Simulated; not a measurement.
# Re2Cl8, PBE: a self-consistent calculation at fixed positions

Program: an electronic-structure code (development build), plane waves with its own PAW datasets. The cell is a known structure type with other elements put in, at an estimated volume. It was generated, and needn't be a real material.

## Input

Lengths are in Å, energies in eV and positions fractional. Keys for the starting density, mixing and convergence are left out.

```yaml
crystal:
  lattice:
    - [0.0, 5.877776, 3.616314]
    - [0.0, -5.877776, 3.616314]
    - [6.071507, 0.0, -3.616314]
  atoms:
    - { symbol: Re, position: [0.0, 0.0, 0.0] }
    - { symbol: Re, position: [0.75, 0.25, 0.5] }
    - { symbol: Cl, position: [0.2787, 0.0055, 0.3182] }
    - { symbol: Cl, position: [0.6873, 0.9605, 0.6818] }
    - { symbol: Cl, position: [0.7105, 0.9373, 0.1818] }
    - { symbol: Cl, position: [0.7555, 0.5287, 0.8182] }
    - { symbol: Cl, position: [0.7701, 0.4919, 0.326] }
    - { symbol: Cl, position: [0.1659, 0.4441, 0.674] }
    - { symbol: Cl, position: [0.1941, 0.4159, 0.174] }
    - { symbol: Cl, position: [0.2419, 0.0201, 0.826] }
kpoints:
  mp_grid: { grid: [4, 4, 3], shift: [0.5, 0.5, 0.0] }
magnetization:
  spin_polarized: false
scf:
  occupations: { method: fermi_dirac, width: 0.063 }
  lower_state_search: "off"
hamiltonian:
  pseudopotentials: { kind: paw }
  xc: pbe
basis:
  ecutwfc: 420
```

## Result

- Free energy: -30375.8396 eV per cell, -3037.5840 eV per atom (its zero depends on the PAW datasets)
- Energy extrapolated to zero smearing: -30375.7435 eV per cell
- Valence electrons: 86
- k-points at the start of the run: 16
- Spin: not polarised

Electrons near each atom are the smooth valence density's integral over a sphere (radii in Å: Re 1.40, Cl 1.28). The spheres may overlap, only waves up to 11 Å⁻¹ are summed, and the values aren't ionic charges.

| Atom | Electrons |
|---|---|
| Re 1 | 13.34 |
| Re 2 | 13.34 |
| Cl 3 | 6.17 |
| Cl 4 | 6.17 |
| Cl 5 | 6.17 |
| Cl 6 | 6.17 |
| Cl 7 | 6.18 |
| Cl 8 | 6.18 |
| Cl 9 | 6.18 |
| Cl 10 | 6.18 |

Long-wave Fourier components of the smooth valence density, as its integral over the cell times exp(-iG·r), in electrons:

| h k l | d, Å | Re | Im |
|---|---|---|---|
| 0 1 0 | 5.494 | 12.5 | -13.6 |
| 1 0 0 | 5.494 | 13.6 | 12.5 |
| 0 1 -1 | 5.494 | 13.6 | 12.5 |
| 1 0 -1 | 5.494 | 12.5 | -13.6 |
| 1 -1 1 | 4.223 | 23.9 | 0.00 |
| 1 -1 -1 | 4.223 | 23.9 | 0.00 |
| 0 1 1 | 3.383 | 8.89 | 8.86 |
| 0 1 -2 | 3.383 | 8.86 | -8.89 |
| 1 0 1 | 3.383 | 8.86 | -8.89 |
| 1 0 -2 | 3.383 | 8.89 | 8.86 |
| 1 -2 0 | 3.314 | 8.48 | -8.47 |
| 1 -2 1 | 3.314 | 8.47 | 8.48 |
| 2 -1 0 | 3.314 | 8.47 | -8.48 |
| 2 -1 -1 | 3.314 | 8.48 | 8.47 |

This state isn't known to be the ground state.
